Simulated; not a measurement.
# Rb2F5Ge, LDA: a self-consistent calculation at fixed positions

Program: an electronic-structure code (development build), plane waves with its own PAW datasets. The cell is a crystal's, with a point defect. It was generated, and needn't be a real material.

## Input

Lengths are in Å, energies in eV and positions fractional. Keys for the starting density, mixing and convergence are left out.

```yaml
crystal:
  lattice:
    - [5.774573, 0.018933, -0.071477]
    - [-2.87089, 5.051035, 0.001604]
    - [-0.058827, -0.032439, 4.842959]
  atoms:
    - { symbol: Rb, position: [0.315365, 0.65408, 0.686515] }
    - { symbol: Rb, position: [0.663359, 0.328533, 0.287083] }
    - { symbol: F, position: [0.162655, 0.886409, 0.234392] }
    - { symbol: F, position: [0.150255, 0.287808, 0.241674] }
    - { symbol: F, position: [0.867199, 0.143444, 0.764107] }
    - { symbol: F, position: [0.303959, 0.174684, 0.815481] }
    - { symbol: F, position: [0.863275, 0.706439, 0.80123] }
    - { symbol: Ge, position: [0.956992, 0.997034, 0.982106] }
kpoints:
  mp_grid: { grid: [4, 4, 4], shift: [0.0, 0.5, 0.5] }
magnetization:
  spin_polarized: false
scf:
  occupations: { method: methfessel_paxton, width: 0.0174 }
  lower_state_search: "off"
hamiltonian:
  pseudopotentials: { kind: paw }
  xc: lda
total_charge: -1
basis:
  ecutwfc: 420
```

## Result

- Free energy: -14524.7428 eV per cell, -1815.5929 eV per atom (its zero depends on the PAW datasets)
- Energy extrapolated to zero smearing: -14524.7428 eV per cell
- Valence electrons: 68
- k-points at the start of the run: 32
- Spin: not polarised

Electrons near each atom are the smooth valence density's integral over a sphere (radii in Å: Rb 1.40, F 0.96, Ge 1.40). The spheres may overlap, only waves up to 11 Å⁻¹ are summed, and the values aren't ionic charges.

| Atom | Electrons |
|---|---|
| Rb 1 | 7.50 |
| Rb 2 | 7.48 |
| F 3 | 6.70 |
| F 4 | 6.72 |
| F 5 | 6.91 |
| F 6 | 6.71 |
| F 7 | 6.79 |
| Ge 8 | 15.38 |

Long-wave Fourier components of the smooth valence density, as its integral over the cell times exp(-iG·r), in electrons:

| h k l | d, Å | Re | Im |
|---|---|---|---|
| 0 1 0 | 5.060 | 13.8 | -6.71 |
| 1 0 0 | 5.028 | 19.0 | -4.42 |
| 1 -1 0 | 5.001 | 14.9 | -2.26 |
| 0 0 1 | 4.841 | 13.9 | 6.20 |
| 1 0 -1 | 3.537 | 17.5 | 1.62 |
| 0 1 -1 | 3.522 | 19.0 | -3.10 |
| 1 -1 -1 | 3.504 | 20.9 | -5.07 |
| 0 1 1 | 3.475 | 7.38 | 1.31 |
| 1 -1 1 | 3.453 | 7.51 | 2.96 |
| 1 0 1 | 3.440 | 7.06 | 3.42 |
| 1 1 0 | 2.921 | 12.1 | 1.38 |
| 1 -2 0 | 2.905 | 3.51 | 3.34 |
| 2 -1 0 | 2.887 | 12.0 | 3.05 |
| 0 2 0 | 2.530 | -6.21 | -4.05 |

This state isn't known to be the ground state.
